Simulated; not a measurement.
# Mn4V4O12, PBE +U: a self-consistent calculation at fixed positions

Program: an electronic-structure code (development build), plane waves with its own PAW datasets. The cell is a known structure type with other elements put in, at an estimated volume. It was generated, and needn't be a real material.

## Input

Lengths are in Å, energies in eV and positions fractional. Keys for the starting density, mixing and convergence are left out.

```yaml
crystal:
  lattice:
    - [2.57585171, 4.46150141, 0.0]
    - [-2.57585171, 4.46150141, 0.0]
    - [0.0, -5.94866787, 9.54553682]
  atoms:
    - { symbol: Mn, position: [0.36002, 0.36002, 0.04003], spin: 4.5 }
    - { symbol: Mn, position: [0.36002, 0.36002, 0.54003], spin: 4.5 }
    - { symbol: Mn, position: [0.63998, 0.63998, 0.45997], spin: 4.5 }
    - { symbol: Mn, position: [0.63998, 0.63998, 0.95997], spin: 4.5 }
    - { symbol: V, position: [0.14758, 0.14758, 0.22137], spin: 2.0 }
    - { symbol: V, position: [0.14758, 0.14758, 0.72137], spin: 2.0 }
    - { symbol: V, position: [0.85242, 0.85242, 0.27863], spin: 2.0 }
    - { symbol: V, position: [0.85242, 0.85242, 0.77863], spin: 2.0 }
    - { symbol: O, position: [0.56283, 0.95603, 0.365895] }
    - { symbol: O, position: [0.56283, 0.95603, 0.865895] }
    - { symbol: O, position: [0.21293, 0.56283, 0.365895] }
    - { symbol: O, position: [0.21293, 0.56283, 0.865895] }
    - { symbol: O, position: [0.95603, 0.21293, 0.365895] }
    - { symbol: O, position: [0.95603, 0.21293, 0.865895] }
    - { symbol: O, position: [0.43717, 0.04397, 0.134105] }
    - { symbol: O, position: [0.43717, 0.04397, 0.634105] }
    - { symbol: O, position: [0.78707, 0.43717, 0.134105] }
    - { symbol: O, position: [0.78707, 0.43717, 0.634105] }
    - { symbol: O, position: [0.04397, 0.78707, 0.134105] }
    - { symbol: O, position: [0.04397, 0.78707, 0.634105] }
kpoints:
  mp_grid: { grid: [4, 4, 2], shift: [0.0, 0.0, 0.5] }
magnetization:
  spin_polarized: true
scf:
  occupations: { method: gaussian, width: 0.0227 }
  lower_state_search: full
hamiltonian:
  pseudopotentials: { kind: paw }
  xc: pbe
  hubbard:
    projectors: all-electron-ortho-atomic
    sites: [{ species: V, l: d, u: 5.58, j: 0.9 }]
basis:
  ecutwfc: 420
```

## Result

- Free energy: -34048.8027 eV per cell, -1702.4401 eV per atom (its zero depends on the PAW datasets)
- Energy extrapolated to zero smearing: -34048.8001 eV per cell
- Valence electrons: 184
- k-points at the start of the run: 16 (the crystal's symmetry wasn't imposed)
- Spin: collinear
- Total spin moment of the cell: about 0.0 μB

Electrons near each atom are the smooth valence density's integral over a sphere (radii in Å: Mn 1.40, V 1.40, O 0.95). The spheres may overlap, only waves up to 11 Å⁻¹ are summed, and the values aren't ionic charges. The spin moments are the program's own, from other spheres that don't overlap.

| Atom | Electrons | Spin moment, μB |
|---|---|---|
| Mn 1 | 14.11 | -3.71 |
| Mn 2 | 14.11 | 3.71 |
| Mn 3 | 14.11 | -3.71 |
| Mn 4 | 14.11 | 3.71 |
| V 5 | 13.08 | -1.27 |
| V 6 | 13.08 | 1.27 |
| V 7 | 13.08 | -1.27 |
| V 8 | 13.08 | 1.27 |
| O 9 | 5.72 | 0.06 |
| O 10 | 5.72 | -0.06 |
| O 11 | 5.72 | 0.06 |
| O 12 | 5.72 | -0.06 |
| O 13 | 5.72 | 0.06 |
| O 14 | 5.72 | -0.06 |
| O 15 | 5.72 | 0.06 |
| O 16 | 5.72 | -0.06 |
| O 17 | 5.72 | 0.06 |
| O 18 | 5.72 | -0.06 |
| O 19 | 5.72 | 0.06 |
| O 20 | 5.72 | -0.06 |

Long-wave Fourier components of the smooth valence density, as the integral over the cell of the density times exp(-iG·r), in electrons:

| h k l | d, Å | Re | Im |
|---|---|---|---|
| 0 0 2 | 4.773 | -2.65 | 0.00 |
| 0 1 0 | 4.260 | -1.14 | 0.00 |
| 1 0 0 | 4.260 | -1.14 | 0.00 |
| 1 1 -2 | 4.260 | -1.14 | 0.00 |
| 0 1 -2 | 3.786 | -26.1 | 0.00 |
| 1 0 -2 | 3.786 | -26.1 | 0.00 |
| 1 1 0 | 3.786 | -26.1 | 0.00 |
| 0 1 2 | 2.792 | -58.0 | 0.00 |
| 1 0 2 | 2.792 | -58.0 | 0.00 |
| 1 1 -4 | 2.792 | -58.0 | 0.00 |
| 1 -1 0 | 2.576 | 43.6 | 0.00 |
| 1 2 -2 | 2.576 | 43.6 | 0.00 |
| 2 1 -2 | 2.576 | 43.6 | 0.00 |
| 0 1 -4 | 2.410 | 6.00 | 0.00 |

This state isn't known to be the ground state.
